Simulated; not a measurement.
# Tm8In2Ge8Ni4, a composed functional: a self-consistent calculation at fixed positions

Program: an electronic-structure code (development build), plane waves with its own PAW datasets. The cell is strained, with displaced atoms. It was generated, and needn't be a real material.

## Input

Lengths are in Å, energies in eV and positions fractional. Keys for the starting density, mixing and convergence are left out.

```yaml
crystal:
  lattice:
    - [0.056127, 8.271935, 0.131083]
    - [7.591999, -2.016716, -0.157408]
    - [2.309722, -0.08855, -6.68177]
  atoms:
    - { symbol: Tm, position: [0.202539, 0.798958, 0.383512] }
    - { symbol: Tm, position: [0.708112, 0.83606, 0.390015] }
    - { symbol: Tm, position: [0.302246, 0.177918, 0.603434] }
    - { symbol: Tm, position: [0.781876, 0.163903, 0.632369] }
    - { symbol: Tm, position: [0.180405, 0.700649, 0.929911] }
    - { symbol: Tm, position: [0.655792, 0.679109, 0.945306] }
    - { symbol: Tm, position: [0.317277, 0.288737, 0.075558] }
    - { symbol: Tm, position: [0.837646, 0.273916, 0.068515] }
    - { symbol: In, position: [0.997215, 0.0061, 0.00458] }
    - { symbol: In, position: [0.513157, 0.992999, 0.028781] }
    - { symbol: Ge, position: [0.093396, 0.397897, 0.7484] }
    - { symbol: Ge, position: [0.590048, 0.395645, 0.726831] }
    - { symbol: Ge, position: [0.394848, 0.586305, 0.256445] }
    - { symbol: Ge, position: [0.906056, 0.620804, 0.235136] }
    - { symbol: Ge, position: [0.045421, 0.14198, 0.33833] }
    - { symbol: Ge, position: [0.538253, 0.121872, 0.351004] }
    - { symbol: Ge, position: [0.482801, 0.86182, 0.656955] }
    - { symbol: Ge, position: [0.985647, 0.888025, 0.679119] }
    - { symbol: Ni, position: [0.112937, 0.446648, 0.350283] }
    - { symbol: Ni, position: [0.628692, 0.458445, 0.345434] }
    - { symbol: Ni, position: [0.385398, 0.566229, 0.63715] }
    - { symbol: Ni, position: [0.882553, 0.569187, 0.648651] }
kpoints:
  mp_grid: { grid: [3, 3, 3], shift: [0.5, 0.0, 0.0] }
magnetization:
  spin_polarized: false
scf:
  occupations: { method: fermi_dirac, width: 0.0103 }
  lower_state_search: "off"
hamiltonian:
  pseudopotentials: { kind: paw }
  xc: { exchange: { rpw86: 0.31, rpbe: 0.69 }, correlation: pbe }
basis:
  ecutwfc: 420
```

## Result

- Free energy: -172648.2000 eV per cell, -7847.6455 eV per atom (its zero depends on the PAW datasets)
- Energy extrapolated to zero smearing: -172648.1792 eV per cell
- Valence electrons: 394
- k-points at the start of the run: 14
- Spin: not polarised

Electrons near each atom are the smooth valence density's integral over a sphere (radii in Å: Tm 1.40, In 1.40, Ge 1.40, Ni 1.38). The spheres may overlap, only waves up to 11 Å⁻¹ are summed, and the values aren't ionic charges.

| Atom | Electrons |
|---|---|
| Tm 1 | 21.00 |
| Tm 2 | 21.03 |
| Tm 3 | 21.00 |
| Tm 4 | 20.96 |
| Tm 5 | 20.98 |
| Tm 6 | 21.02 |
| Tm 7 | 21.01 |
| Tm 8 | 21.04 |
| In 9 | 11.63 |
| In 10 | 11.59 |
| Ge 11 | 13.11 |
| Ge 12 | 13.16 |
| Ge 13 | 13.22 |
| Ge 14 | 13.17 |
| Ge 15 | 13.33 |
| Ge 16 | 13.29 |
| Ge 17 | 13.38 |
| Ge 18 | 13.21 |
| Ni 19 | 17.80 |
| Ni 20 | 17.77 |
| Ni 21 | 17.81 |
| Ni 22 | 17.64 |

Long-wave Fourier components of the smooth valence density, as its integral over the cell times exp(-iG·r), in electrons:

| h k l | d, Å | Re | Im |
|---|---|---|---|
| 1 0 0 | 7.993 | -1.12 | -1.12 |
| 0 1 0 | 7.146 | -32.2 | 2.22 |
| 0 0 1 | 6.641 | -32.4 | -4.12 |
| 1 -1 0 | 6.174 | 0.77 | 10.7 |
| 0 1 1 | 5.995 | -8.79 | -0.64 |
| 1 0 1 | 5.279 | 3.76 | 0.14 |
| 1 -1 -1 | 5.204 | -0.13 | 4.60 |
| 1 0 -1 | 4.952 | 9.30 | 2.31 |
| 1 1 0 | 4.755 | 2.37 | 4.34 |
| 1 1 1 | 4.471 | 5.57 | 0.69 |
| 0 1 -1 | 4.200 | -2.02 | -3.59 |
| 1 -1 1 | 4.052 | 3.96 | 1.44 |
| 2 0 0 | 3.996 | -19.8 | -9.45 |
| 2 -1 0 | 3.947 | -20.7 | -1.32 |

This state isn't known to be the ground state.
